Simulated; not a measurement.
# PdTl2Ag2Be2Li2P2, r2SCAN: a self-consistent calculation at fixed positions

Program: an electronic-structure code (development build), plane waves with its own PAW datasets. The cell is a stack of two films. It was generated, and needn't be a real material.

## Input

Lengths are in Å, energies in eV and positions fractional. Keys for the starting density, mixing and convergence are left out.

```yaml
crystal:
  lattice:
    - [4.474864, 0.036844, -0.015341]
    - [-1.385308, -6.037626, 0.040139]
    - [-0.026018, -0.044672, 7.562063]
  atoms:
    - { symbol: Pd, position: [0.19881, 0.750246, 0.097214] }
    - { symbol: Tl, position: [0.125727, 0.580502, 0.433948] }
    - { symbol: Tl, position: [0.378895, 0.089087, 0.289603] }
    - { symbol: Ag, position: [0.611402, 0.571753, 0.432439] }
    - { symbol: Ag, position: [0.874678, 0.092726, 0.283391] }
    - { symbol: Be, position: [0.296052, 0.85901, 0.856701] }
    - { symbol: Be, position: [0.801605, 0.863313, 0.669303] }
    - { symbol: Li, position: [0.793054, 0.520136, 0.860114] }
    - { symbol: Li, position: [0.299871, 0.205421, 0.665963] }
    - { symbol: P, position: [0.789227, 0.076655, 0.857557] }
    - { symbol: P, position: [0.295694, 0.634668, 0.667402] }
kpoints:
  mp_grid: { grid: [4, 3, 3], shift: [0.5, 0.0, 0.5] }
magnetization:
  spin_polarized: false
scf:
  occupations: { method: gaussian, width: 0.0108 }
  lower_state_search: "off"
hamiltonian:
  pseudopotentials: { kind: paw }
  xc: r2scan
basis:
  ecutwfc: 500
```

## Result

- Free energy: -47213.5016 eV per cell, -4292.1365 eV per atom (its zero depends on the PAW datasets)
- Energy extrapolated to zero smearing: -47213.5014 eV per cell
- Valence electrons: 102
- k-points at the start of the run: 18
- Spin: not polarised

Electrons near each atom are the smooth valence density's integral over a sphere (radii in Å: Pd 1.40, Tl 1.40, Ag 1.40, Be 1.31, Li 1.40, P 1.39). The spheres may overlap, only waves up to 11 Å⁻¹ are summed, and the values aren't ionic charges.

| Atom | Electrons |
|---|---|
| Pd 1 | 17.45 |
| Tl 2 | 12.48 |
| Tl 3 | 11.90 |
| Ag 4 | 18.84 |
| Ag 5 | 18.61 |
| Be 6 | 2.61 |
| Be 7 | 1.96 |
| Li 8 | 2.57 |
| Li 9 | 2.62 |
| P 10 | 4.49 |
| P 11 | 5.74 |

Long-wave Fourier components of the smooth valence density, as its integral over the cell times exp(-iG·r), in electrons:

| h k l | d, Å | Re | Im |
|---|---|---|---|
| 0 0 1 | 7.561 | -18.3 | -35.9 |
| 0 1 0 | 6.026 | -0.37 | 14.9 |
| 0 1 1 | 4.740 | 16.5 | -7.14 |
| 0 1 -1 | 4.686 | 18.4 | 15.2 |
| 1 0 0 | 4.353 | 3.40 | -5.89 |
| 1 -1 0 | 3.995 | -7.38 | 2.55 |
| 0 0 2 | 3.781 | -4.89 | 15.1 |
| 1 0 -1 | 3.779 | 9.99 | -5.60 |
| 1 0 1 | 3.766 | 7.44 | -14.8 |
| 1 -1 -1 | 3.549 | -18.8 | -7.28 |
| 1 -1 1 | 3.516 | -15.4 | -0.35 |
| 0 1 2 | 3.220 | -17.8 | 15.0 |
| 1 1 0 | 3.195 | 21.5 | 0.82 |
| 0 1 -2 | 3.186 | -37.3 | 25.8 |

This state isn't known to be the ground state.
